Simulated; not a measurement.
# Ca2Ti2Si2O10, PBE: a self-consistent calculation at fixed positions

Program: an electronic-structure code (development build), plane waves with its own PAW datasets. The cell is a slab in vacuum. It was generated, and needn't be a real material.

## Input

Lengths are in Å, energies in eV and positions fractional. Keys for the starting density, mixing and convergence are left out.

```yaml
crystal:
  lattice:
    - [5.410136, 0.0, 0.0]
    - [1.862985, 7.011774, 0.0]
    - [0.0, 0.0, 20.65070222]
  atoms:
    - { symbol: Ca, position: [0.773493, 0.30467, 0.42102249] }
    - { symbol: Ca, position: [0.855532, 0.950953, 0.57174313] }
    - { symbol: Ti, position: [0.308975, 0.131897, 0.48868485], spin: 1.0 }
    - { symbol: Ti, position: [0.298842, 0.63256, 0.49851973], spin: 1.0 }
    - { symbol: Si, position: [0.744367, 0.787854, 0.41970825] }
    - { symbol: Si, position: [0.876274, 0.459086, 0.57601604] }
    - { symbol: O, position: [0.203615, 0.923238, 0.52584734] }
    - { symbol: O, position: [0.413384, 0.361405, 0.48493894] }
    - { symbol: O, position: [0.02314, 0.659275, 0.44174252] }
    - { symbol: O, position: [0.403824, 0.140447, 0.58839172] }
    - { symbol: O, position: [0.58795, 0.606513, 0.55344637] }
    - { symbol: O, position: [0.193444, 0.115149, 0.41160828] }
    - { symbol: O, position: [0.663953, 0.990769, 0.46726433] }
    - { symbol: O, position: [0.533861, 0.665917, 0.4277308] }
    - { symbol: O, position: [0.965293, 0.281396, 0.52163785] }
    - { symbol: O, position: [0.081291, 0.612761, 0.57447048] }
kpoints:
  mp_grid: { grid: [4, 3, 1], shift: [0.0, 0.5, 0.0] }
magnetization:
  spin_polarized: true
scf:
  occupations: { method: fermi_dirac }
hamiltonian:
  pseudopotentials: { kind: paw }
  xc: pbe
efield:
  axis: 3
  dipole_correction: true
  amplitude: 0.207
basis:
  ecutwfc: 420
```

## Result

- Free energy: -15590.7226 eV per cell, -974.4202 eV per atom (its zero depends on the PAW datasets)
- Energy extrapolated to zero smearing: -15590.6709 eV per cell
- Valence electrons: 112
- k-points at the start of the run: 7
- Spin: collinear
- Total spin moment of the cell: about 0.0 μB

Electrons near each atom are the smooth valence density's integral over a sphere (radii in Å: Ca 1.40, Ti 1.40, Si 1.40, O 0.95). The spheres may overlap, only waves up to 11 Å⁻¹ are summed, and the values aren't ionic charges. The spin moments are the program's own, from other spheres that don't overlap.

| Atom | Electrons | Spin moment, μB |
|---|---|---|
| Ca 1 | 8.47 | 0.00 |
| Ca 2 | 8.58 | 0.00 |
| Ti 3 | 12.46 | 0.02 |
| Ti 4 | 11.91 | 0.03 |
| Si 5 | 5.70 | 0.05 |
| Si 6 | 4.93 | 0.05 |
| O 7 | 5.71 | -0.12 |
| O 8 | 5.74 | -0.04 |
| O 9 | 5.84 | 0.02 |
| O 10 | 5.37 | -0.79 |
| O 11 | 5.75 | 0.02 |
| O 12 | 5.68 | -0.01 |
| O 13 | 5.78 | 0.03 |
| O 14 | 5.81 | 0.02 |
| O 15 | 5.79 | 0.03 |
| O 16 | 5.72 | 0.02 |

Long-wave Fourier components of the smooth valence density, as the integral over the cell of the density times exp(-iG·r), in electrons:

| h k l | d, Å | Re | Im |
|---|---|---|---|
| 0 0 1 | 20.651 | -104 | -1.57 |
| 0 0 2 | 10.325 | 81.2 | 2.66 |
| 0 1 0 | 7.012 | 2.36 | -1.47 |
| 0 0 3 | 6.884 | -51.5 | -3.00 |
| 0 1 1 | 6.639 | -4.17 | 2.28 |
| 0 1 -1 | 6.639 | 0.30 | 0.11 |
| 0 1 2 | 5.801 | 4.97 | -2.56 |
| 0 1 -2 | 5.801 | -3.19 | 1.37 |
| 1 0 0 | 5.229 | -2.08 | -11.0 |
| 0 0 4 | 5.163 | 22.5 | 2.69 |
| 1 0 1 | 5.069 | 3.82 | 13.5 |
| 1 0 -1 | 5.069 | 1.13 | 9.43 |
| 0 1 3 | 4.912 | -4.89 | 2.60 |
| 0 1 -3 | 4.912 | 5.40 | -2.14 |

This state isn't known to be the ground state.
